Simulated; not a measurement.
# AuCoO2, ωPBEh: a self-consistent calculation at fixed positions

Program: an electronic-structure code (development build), plane waves with its own PAW datasets. The cell is a known structure type with other elements put in, then strained and with its atoms displaced. It was generated, and needn't be a real material.

## Input

Lengths are in Å, energies in eV and positions fractional. Keys for the starting density, mixing and convergence are left out.

```yaml
crystal:
  lattice:
    - [1.480473, 2.624294, -0.036737]
    - [-1.389948, 2.572029, -0.051978]
    - [0.001754, -1.839408, 5.933016]
  atoms:
    - { symbol: Au, position: [0.975418, 0.005569, 0.991555] }
    - { symbol: Co, position: [0.502682, 0.481569, 0.50842], spin: 3.0 }
    - { symbol: O, position: [0.143292, 0.119514, 0.338448] }
    - { symbol: O, position: [0.88563, 0.895452, 0.673035] }
kpoints:
  mp_grid: { grid: [4, 5, 2], shift: [0, 0, 0] }
magnetization:
  spin_polarized: true
scf:
  occupations: { method: fermi_dirac }
hamiltonian:
  pseudopotentials: { kind: paw }
  xc: wpbeh
basis:
  ecutwfc: 420
```

## Result

The hybrid ran on the mesh above. Its free energy and density were then corrected to a 7×7×3 mesh, by adding the change that a PBE run showed between the two meshes.

- Free energy: -19398.2985 eV per cell, -4849.5746 eV per atom (its zero depends on the PAW datasets)
- Valence electrons: 48
- k-points at the start of the run: 22
- Spin: collinear, with every site's spin moment under 0.01 μB

Electrons near each atom are the smooth valence density's integral over a sphere (radii in Å: Au 1.40, Co 1.39, O 0.95). The spheres may overlap, only waves up to 11 Å⁻¹ are summed, and the values aren't ionic charges.

| Atom | Electrons |
|---|---|
| Au 1 | 18.22 |
| Co 2 | 17.45 |
| O 3 | 5.75 |
| O 4 | 5.83 |

Long-wave Fourier components of the smooth valence density, as its integral over the cell times exp(-iG·r), in electrons:

| h k l | d, Å | Re | Im |
|---|---|---|---|
| 0 0 1 | 5.901 | -4.36 | 1.87 |
| 0 0 2 | 2.950 | 19.5 | 0.27 |
| 1 1 -1 | 2.581 | 5.28 | -1.76 |
| 1 0 0 | 2.522 | 3.66 | 1.20 |
| 1 1 0 | 2.467 | 20.9 | 2.16 |
| 1 0 -1 | 2.455 | 22.7 | 1.22 |
| 0 1 0 | 2.441 | 4.11 | -1.87 |
| 0 1 -1 | 2.399 | 21.3 | 1.00 |
| 1 1 -2 | 2.275 | 12.7 | 2.69 |
| 1 0 1 | 2.203 | 11.8 | 1.82 |
| 0 1 1 | 2.135 | 11.8 | 1.30 |
| 1 0 -2 | 2.076 | -8.41 | -0.40 |
| 1 1 1 | 2.059 | -7.93 | 1.81 |
| 0 1 -2 | 2.054 | -8.04 | -3.35 |

This state isn't known to be the ground state. A hybrid can settle in a wrong state on a partly filled d or f shell, so these values are doubtful.
